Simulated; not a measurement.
# N3CoNd, r2SCAN: a self-consistent calculation at fixed positions

Program: an electronic-structure code (development build), plane waves with its own PAW datasets. The cell is a known structure type with other elements put in, then strained and with its atoms displaced. It was generated, and needn't be a real material.

## Input

Lengths are in Å, energies in eV and positions fractional. Keys for the starting density, mixing and convergence are left out.

```yaml
crystal:
  lattice:
    - [3.828731, -0.119121, 0.042811]
    - [-0.119121, 3.865314, -0.088169]
    - [0.042811, -0.088169, 3.842791]
  atoms:
    - { symbol: "N", position: [0.502753, 0.506862, 0.995274] }
    - { symbol: "N", position: [0.982743, 0.499981, 0.498774] }
    - { symbol: "N", position: [0.506169, 0.998264, 0.495077] }
    - { symbol: Co, position: [0.489148, 0.501375, 0.491602] }
    - { symbol: Nd, position: [0.001239, 0.999561, 0.015496] }
kpoints:
  mp_grid: { grid: [5, 5, 5], shift: [0.0, 0.0, 0.0] }
magnetization:
  spin_polarized: false
scf:
  occupations: { method: gaussian, width: 0.2314 }
  lower_state_search: standard
hamiltonian:
  pseudopotentials: { kind: paw }
  xc: r2scan
basis:
  ecutwfc: 500
```

## Result

- Free energy: -13628.8946 eV per cell, -2725.7789 eV per atom (its zero depends on the PAW datasets)
- Energy extrapolated to zero smearing: -13628.7704 eV per cell
- Valence electrons: 46
- k-points at the start of the run: 63
- Spin: not polarised

Electrons near each atom are the smooth valence density's integral over a sphere (radii in Å: N 1.02, Co 1.39, Nd 1.40). The spheres may overlap, only waves up to 11 Å⁻¹ are summed, and the values aren't ionic charges.

| Atom | Electrons |
|---|---|
| N 1 | 4.75 |
| N 2 | 4.75 |
| N 3 | 4.74 |
| Co 4 | 17.97 |
| Nd 5 | 11.40 |

Long-wave Fourier components of the smooth valence density, as its integral over the cell times exp(-iG·r), in electrons:

| h k l | d, Å | Re | Im |
|---|---|---|---|
| 0 1 0 | 3.857 | -9.39 | 0.36 |
| 0 0 1 | 3.839 | -9.41 | -1.59 |
| 1 0 0 | 3.823 | -9.39 | -0.35 |
| 1 -1 0 | 2.802 | 14.7 | 0.77 |
| 0 1 -1 | 2.784 | 14.6 | 0.13 |
| 1 0 1 | 2.737 | 14.3 | 0.41 |
| 1 0 -1 | 2.682 | 14.2 | 0.30 |
| 0 1 1 | 2.662 | 14.0 | -0.06 |
| 1 1 0 | 2.636 | 13.9 | 0.25 |
| 1 -1 1 | 2.316 | 1.37 | -1.47 |
| 1 -1 -1 | 2.214 | 0.76 | 0.13 |
| 1 1 -1 | 2.190 | 0.62 | 0.18 |
| 1 1 1 | 2.156 | 0.51 | -1.32 |
| 0 2 0 | 1.928 | 17.6 | -0.27 |

This state isn't known to be the ground state.
